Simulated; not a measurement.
# Sr2S2H2, r2SCAN: a self-consistent calculation at fixed positions

Program: an electronic-structure code (development build), plane waves with its own PAW datasets. The cell is a known structure type with other elements put in, then strained and with its atoms displaced. It was generated, and needn't be a real material.

## Input

Lengths are in Å, energies in eV and positions fractional. Keys for the starting density, mixing and convergence are left out.

```yaml
crystal:
  lattice:
    - [4.007249, -0.100337, -0.030236]
    - [-0.100337, 3.858217, 0.000157]
    - [-0.051272, 0.000267, 6.799163]
  atoms:
    - { symbol: Sr, position: [0.209695, 0.211036, 0.202384] }
    - { symbol: Sr, position: [0.780897, 0.785637, 0.814193] }
    - { symbol: S, position: [0.252179, 0.2734, 0.648546] }
    - { symbol: S, position: [0.749775, 0.727802, 0.345619] }
    - { symbol: H, position: [0.656458, 0.249672, 0.968511] }
    - { symbol: H, position: [0.264353, 0.767793, 0.991268] }
kpoints:
  mp_grid: { grid: [5, 5, 3], shift: [0.5, 0.0, 0.5] }
magnetization:
  spin_polarized: false
scf:
  occupations: { method: cold, width: 0.0162 }
  lower_state_search: "off"
hamiltonian:
  pseudopotentials: { kind: paw }
  xc: r2scan
basis:
  ecutwfc: 500
```

## Result

- Free energy: -8958.0218 eV per cell, -1493.0036 eV per atom (its zero depends on the PAW datasets)
- Energy extrapolated to zero smearing: -8958.0218 eV per cell
- Valence electrons: 34
- k-points at the start of the run: 38
- Spin: not polarised

Electrons near each atom are the smooth valence density's integral over a sphere (radii in Å: Sr 1.40, S 1.32, H 0.66). The spheres may overlap, only waves up to 11 Å⁻¹ are summed, and the values aren't ionic charges.

| Atom | Electrons |
|---|---|
| Sr 1 | 8.13 |
| Sr 2 | 8.15 |
| S 3 | 5.15 |
| S 4 | 5.20 |
| H 5 | 0.65 |
| H 6 | 0.67 |

Long-wave Fourier components of the smooth valence density, as its integral over the cell times exp(-iG·r), in electrons:

| h k l | d, Å | Re | Im |
|---|---|---|---|
| 0 0 1 | 6.799 | 1.60 | -0.16 |
| 1 0 0 | 4.003 | 2.10 | -0.06 |
| 0 1 0 | 3.854 | 1.82 | 0.08 |
| 1 0 -1 | 3.472 | 4.97 | 0.93 |
| 1 0 1 | 3.427 | -4.33 | 0.01 |
| 0 0 2 | 3.399 | -8.65 | 1.20 |
| 0 1 -1 | 3.354 | 5.84 | 0.77 |
| 0 1 1 | 3.352 | -3.00 | 0.48 |
| 1 -1 0 | 2.850 | 12.0 | -0.29 |
| 1 1 0 | 2.708 | -10.1 | 0.01 |
| 1 -1 -1 | 2.638 | -0.39 | 0.00 |
| 1 -1 1 | 2.619 | -1.27 | -0.68 |
| 1 0 -2 | 2.611 | 6.94 | 0.27 |
| 1 0 2 | 2.572 | -10.3 | 0.02 |

This state isn't known to be the ground state.
